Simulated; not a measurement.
# Zn3Yb, r2SCAN: a self-consistent calculation at fixed positions

Program: an electronic-structure code (development build), plane waves with its own PAW datasets. The cell is a known structure type with other elements put in, at an estimated volume. It was generated, and needn't be a real material.

## Input

Lengths are in Å, energies in eV and positions fractional. Keys for the starting density, mixing and convergence are left out.

```yaml
crystal:
  lattice:
    - [4.109496, 0.0, 0.0]
    - [0.0, 4.109496, 0.0]
    - [0.0, 0.0, 4.109496]
  atoms:
    - { symbol: Zn, position: [0.0, 0.5, 0.5] }
    - { symbol: Zn, position: [0.5, 0.0, 0.5] }
    - { symbol: Zn, position: [0.5, 0.5, 0.0] }
    - { symbol: Yb, position: [0.0, 0.0, 0.0] }
kpoints:
  mp_grid: { grid: [5, 5, 5], shift: [0.0, 0.0, 0.0] }
magnetization:
  spin_polarized: false
scf:
  occupations: { method: fermi_dirac, width: 0.1134 }
  lower_state_search: standard
hamiltonian:
  pseudopotentials: { kind: paw }
  xc: r2scan
basis:
  ecutwfc: 500
```

## Result

- Free energy: -23783.4353 eV per cell, -5945.8588 eV per atom (its zero depends on the PAW datasets)
- Energy extrapolated to zero smearing: -23783.3372 eV per cell
- Valence electrons: 60
- k-points at the start of the run: 10
- Spin: not polarised

Electrons near each atom are the smooth valence density's integral over a sphere (radii in Å: Zn 1.40, Yb 1.40). The spheres may overlap, only waves up to 11 Å⁻¹ are summed, and the values aren't ionic charges.

| Atom | Electrons |
|---|---|
| Zn 1 | 11.27 |
| Zn 2 | 11.27 |
| Zn 3 | 11.27 |
| Yb 4 | 22.16 |

Long-wave Fourier components of the smooth valence density, as its integral over the cell times exp(-iG·r), in electrons:

| h k l | d, Å | Re | Im |
|---|---|---|---|
| 0 0 1 | 4.109 | 9.41 | 0.00 |
| 0 1 0 | 4.109 | 9.41 | 0.00 |
| 1 0 0 | 4.109 | 9.41 | 0.00 |
| 0 1 1 | 2.906 | 7.78 | 0.00 |
| 0 1 -1 | 2.906 | 7.78 | 0.00 |
| 1 0 1 | 2.906 | 7.78 | 0.00 |
| 1 0 -1 | 2.906 | 7.78 | 0.00 |
| 1 1 0 | 2.906 | 7.78 | 0.00 |
| 1 -1 0 | 2.906 | 7.78 | 0.00 |
| 1 1 1 | 2.373 | 35.7 | 0.00 |
| 1 1 -1 | 2.373 | 35.7 | 0.00 |
| 1 -1 1 | 2.373 | 35.7 | 0.00 |
| 1 -1 -1 | 2.373 | 35.7 | 0.00 |
| 0 0 2 | 2.055 | 31.8 | 0.00 |

This state isn't known to be the ground state.
